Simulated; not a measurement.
# RbPt3S4, r2SCAN: a self-consistent calculation at fixed positions

Program: an electronic-structure code (development build), plane waves with its own PAW datasets. The cell is a crystal's, with a point defect. It was generated, and needn't be a real material.

## Input

Lengths are in Å, energies in eV and positions fractional. Keys for the starting density, mixing and convergence are left out.

```yaml
crystal:
  lattice:
    - [-3.236828, 5.495092, -0.111189]
    - [3.3189, -0.088042, 6.65142]
    - [3.132671, 5.433693, 0.017716]
  atoms:
    - { symbol: Rb, position: [0.706739, 0.320656, 0.310677] }
    - { symbol: Pt, position: [0.005326, 0.017973, 0.964577] }
    - { symbol: S, position: [0.307205, 0.250871, 0.051381] }
    - { symbol: S, position: [0.926277, 0.225158, 0.695399] }
    - { symbol: S, position: [0.716117, 0.773539, 0.928387] }
    - { symbol: S, position: [0.032227, 0.751101, 0.319485] }
    - { symbol: Pt, position: [0.007958, 0.98934, 0.499035] }
    - { symbol: Pt, position: [0.513059, 0.004054, 0.984629] }
kpoints:
  mp_grid: { grid: [4, 3, 4], shift: [0.5, 0.0, 0.0] }
magnetization:
  spin_polarized: false
scf:
  occupations: { method: fermi_dirac }
  lower_state_search: "off"
hamiltonian:
  pseudopotentials: { kind: paw }
  xc: r2scan
basis:
  ecutwfc: 500
```

## Result

- Free energy: -44515.2713 eV per cell, -5564.4089 eV per atom (its zero depends on the PAW datasets)
- Energy extrapolated to zero smearing: -44515.1822 eV per cell
- Valence electrons: 87
- k-points at the start of the run: 24
- Spin: not polarised

Electrons near each atom are the smooth valence density's integral over a sphere (radii in Å: Rb 1.40, Pt 1.40, S 1.32). The spheres may overlap, only waves up to 11 Å⁻¹ are summed, and the values aren't ionic charges.

| Atom | Electrons |
|---|---|
| Rb 1 | 7.45 |
| Pt 2 | 16.89 |
| S 3 | 5.29 |
| S 4 | 5.62 |
| S 5 | 5.52 |
| S 6 | 5.31 |
| Pt 7 | 17.24 |
| Pt 8 | 17.12 |

Long-wave Fourier components of the smooth valence density, as its integral over the cell times exp(-iG·r), in electrons:

| h k l | d, Å | Re | Im |
|---|---|---|---|
| 0 1 0 | 6.582 | 46.4 | -7.72 |
| 1 0 1 | 5.463 | -20.7 | 2.06 |
| 1 -1 0 | 5.192 | 16.1 | -4.14 |
| 0 1 1 | 5.087 | 15.6 | 6.57 |
| 1 0 0 | 5.032 | 18.9 | 7.43 |
| 0 0 1 | 4.994 | 16.7 | -0.71 |
| 1 -1 1 | 4.239 | -16.6 | 10.9 |
| 1 1 1 | 4.170 | -17.6 | -2.54 |
| 1 -2 0 | 3.516 | 12.6 | -1.09 |
| 0 2 1 | 3.464 | 14.0 | 1.22 |
| 0 1 -1 | 3.376 | 12.8 | -7.65 |
| 1 1 0 | 3.370 | 13.0 | 0.38 |
| 0 2 0 | 3.291 | 20.2 | 1.90 |
| 1 -1 -1 | 3.182 | 3.79 | -0.25 |

This state isn't known to be the ground state.
